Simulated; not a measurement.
# Cd2Cr4O8, PBE: a self-consistent calculation at fixed positions

Program: an electronic-structure code (development build), plane waves with its own PAW datasets. The cell is strained, with displaced atoms. It was generated, and needn't be a real material.

## Input

Lengths are in Å, energies in eV and positions fractional. Keys for the starting density, mixing and convergence are left out.

```yaml
crystal:
  lattice:
    - [-0.011063, 4.193066, 4.233338]
    - [4.256421, 0.009069, 4.213206]
    - [4.305746, 4.22226, -0.040257]
  atoms:
    - { symbol: Cd, position: [0.98111, 0.99106, 0.006092] }
    - { symbol: Cd, position: [0.237622, 0.255806, 0.249951] }
    - { symbol: Cr, position: [0.627641, 0.618409, 0.613275] }
    - { symbol: Cr, position: [0.113953, 0.649281, 0.618402] }
    - { symbol: Cr, position: [0.632866, 0.632662, 0.091874] }
    - { symbol: Cr, position: [0.630207, 0.14363, 0.603451] }
    - { symbol: O, position: [0.385167, 0.392606, 0.380879] }
    - { symbol: O, position: [0.388865, 0.891754, 0.868571] }
    - { symbol: O, position: [0.350328, 0.382008, 0.881767] }
    - { symbol: O, position: [0.877419, 0.393893, 0.870672] }
    - { symbol: O, position: [0.874079, 0.388169, 0.372205] }
    - { symbol: O, position: [0.849955, 0.86607, 0.860877] }
    - { symbol: O, position: [0.400823, 0.867156, 0.386049] }
    - { symbol: O, position: [0.847944, 0.871137, 0.437438] }
kpoints:
  mp_grid: { grid: [4, 4, 4], shift: [0.5, 0.0, 0.0] }
magnetization:
  spin_polarized: false
scf:
  occupations: { method: fermi_dirac }
  lower_state_search: "off"
hamiltonian:
  pseudopotentials: { kind: paw }
  xc: pbe
basis:
  ecutwfc: 420
```

## Result

- Free energy: -34553.5855 eV per cell, -2468.1132 eV per atom (its zero depends on the PAW datasets)
- Energy extrapolated to zero smearing: -34553.2870 eV per cell
- Valence electrons: 144
- k-points at the start of the run: 32
- Spin: not polarised

Electrons near each atom are the smooth valence density's integral over a sphere (radii in Å: Cd 1.40, Cr 1.40, O 0.95). The spheres may overlap, only waves up to 11 Å⁻¹ are summed, and the values aren't ionic charges.

| Atom | Electrons |
|---|---|
| Cd 1 | 19.32 |
| Cd 2 | 20.19 |
| Cr 3 | 13.72 |
| Cr 4 | 13.85 |
| Cr 5 | 13.85 |
| Cr 6 | 13.92 |
| O 7 | 5.71 |
| O 8 | 5.69 |
| O 9 | 5.74 |
| O 10 | 5.72 |
| O 11 | 5.82 |
| O 12 | 5.80 |
| O 13 | 5.74 |
| O 14 | 5.77 |

Long-wave Fourier components of the smooth valence density, as the integral over the cell of the density times exp(-iG·r), in electrons:

| h k l | d, Å | Re | Im |
|---|---|---|---|
| 0 0 1 | 4.946 | -2.06 | 1.29 |
| 1 0 0 | 4.901 | 1.04 | 4.86 |
| 1 1 1 | 4.884 | -3.87 | -0.04 |
| 0 1 0 | 4.871 | -1.37 | 2.34 |
| 0 1 1 | 4.286 | -4.14 | 1.12 |
| 1 1 0 | 4.243 | -2.93 | 1.86 |
| 1 0 1 | 4.203 | -1.49 | -0.26 |
| 1 0 -1 | 3.037 | 27.8 | -0.21 |
| 1 1 2 | 3.014 | 28.5 | -1.95 |
| 1 2 1 | 2.994 | 27.0 | 0.36 |
| 0 1 -1 | 2.993 | 27.6 | 0.14 |
| 1 -1 0 | 2.988 | 26.9 | 1.16 |
| 2 1 1 | 2.979 | 26.5 | 3.40 |
| 0 1 2 | 2.595 | 23.3 | 24.8 |

This state isn't known to be the ground state. Spin polarisation was switched off, and a magnetic state may lie much lower.
